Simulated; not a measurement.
# Pt4Er4Ge4, a composed functional +U: a self-consistent calculation at fixed positions

Program: an electronic-structure code (development build), plane waves with its own PAW datasets. The cell is a known structure type with other elements put in, at an estimated volume. It was generated, and needn't be a real material.

## Input

Lengths are in Å, energies in eV and positions fractional. Keys for the starting density, mixing and convergence are left out.

```yaml
crystal:
  lattice:
    - [6.991969, 0.0, 0.0]
    - [0.0, 4.174535, 0.0]
    - [0.0, 0.0, 8.049149]
  atoms:
    - { symbol: Pt, position: [0.14473, 0.25, 0.06331] }
    - { symbol: Pt, position: [0.35527, 0.75, 0.56331] }
    - { symbol: Pt, position: [0.64473, 0.25, 0.43669] }
    - { symbol: Pt, position: [0.85527, 0.75, 0.93669] }
    - { symbol: Er, position: [0.02709, 0.25, 0.68275] }
    - { symbol: Er, position: [0.47291, 0.75, 0.18275] }
    - { symbol: Er, position: [0.52709, 0.25, 0.81725] }
    - { symbol: Er, position: [0.97291, 0.75, 0.31725] }
    - { symbol: Ge, position: [0.25502, 0.25, 0.3786] }
    - { symbol: Ge, position: [0.24498, 0.75, 0.8786] }
    - { symbol: Ge, position: [0.75502, 0.25, 0.1214] }
    - { symbol: Ge, position: [0.74498, 0.75, 0.6214] }
kpoints:
  mp_grid: { grid: [3, 4, 3], shift: [0.0, 0.0, 0.0] }
magnetization:
  spin_polarized: false
scf:
  occupations: { method: fermi_dirac }
hamiltonian:
  pseudopotentials: { kind: paw }
  xc: { exchange: { pbe: 0.59, slater: 0.41 }, correlation: lyp }
  hubbard:
    projectors: all-electron-ortho-atomic
    sites: [{ species: Er, l: f, u_eff: 6.91 }]
basis:
  ecutwfc: 420
```

## Result

- Free energy: -114231.8733 eV per cell, -9519.3228 eV per atom (its zero depends on the PAW datasets)
- Energy extrapolated to zero smearing: -114231.7705 eV per cell
- Valence electrons: 216
- k-points at the start of the run: 12
- Spin: not polarised

Electrons near each atom are the smooth valence density's integral over a sphere (radii in Å: Pt 1.40, Er 1.40, Ge 1.40). The spheres may overlap, only waves up to 11 Å⁻¹ are summed, and the values aren't ionic charges.

| Atom | Electrons |
|---|---|
| Pt 1 | 16.99 |
| Pt 2 | 16.99 |
| Pt 3 | 16.99 |
| Pt 4 | 16.99 |
| Er 5 | 20.16 |
| Er 6 | 20.16 |
| Er 7 | 20.16 |
| Er 8 | 20.16 |
| Ge 9 | 13.07 |
| Ge 10 | 13.07 |
| Ge 11 | 13.07 |
| Ge 12 | 13.07 |

Eigenvalues of the Hubbard occupation matrices (for one spin):

- Er 5 4f: 0.00 0.98 0.99 0.99 0.99 1.00 1.00
- Er 6 4f: 0.00 0.98 0.99 0.99 0.99 1.00 1.00
- Er 7 4f: 0.00 0.98 0.99 0.99 0.99 1.00 1.00
- Er 8 4f: 0.00 0.98 0.99 0.99 0.99 1.00 1.00

Long-wave Fourier components of the smooth valence density, as its integral over the cell times exp(-iG·r), in electrons:

| h k l | d, Å | Re | Im |
|---|---|---|---|
| 1 0 1 | 5.279 | 5.00 | 0.00 |
| 1 0 -1 | 5.279 | 5.00 | 0.00 |
| 0 0 2 | 4.025 | -5.66 | 0.00 |
| 0 1 1 | 3.706 | 10.4 | 0.00 |
| 0 1 -1 | 3.706 | -10.4 | 0.00 |
| 2 0 0 | 3.496 | 6.29 | 0.00 |
| 1 0 2 | 3.488 | 5.94 | 0.00 |
| 1 0 -2 | 3.488 | -5.94 | 0.00 |
| 1 1 1 | 3.274 | -0.52 | 0.00 |
| 1 1 -1 | 3.274 | -0.52 | 0.00 |
| 1 -1 1 | 3.274 | 0.52 | 0.00 |
| 1 -1 -1 | 3.274 | 0.52 | 0.00 |
| 2 0 1 | 3.207 | 3.00 | 0.00 |
| 2 0 -1 | 3.207 | -3.00 | 0.00 |

This state isn't known to be the ground state.
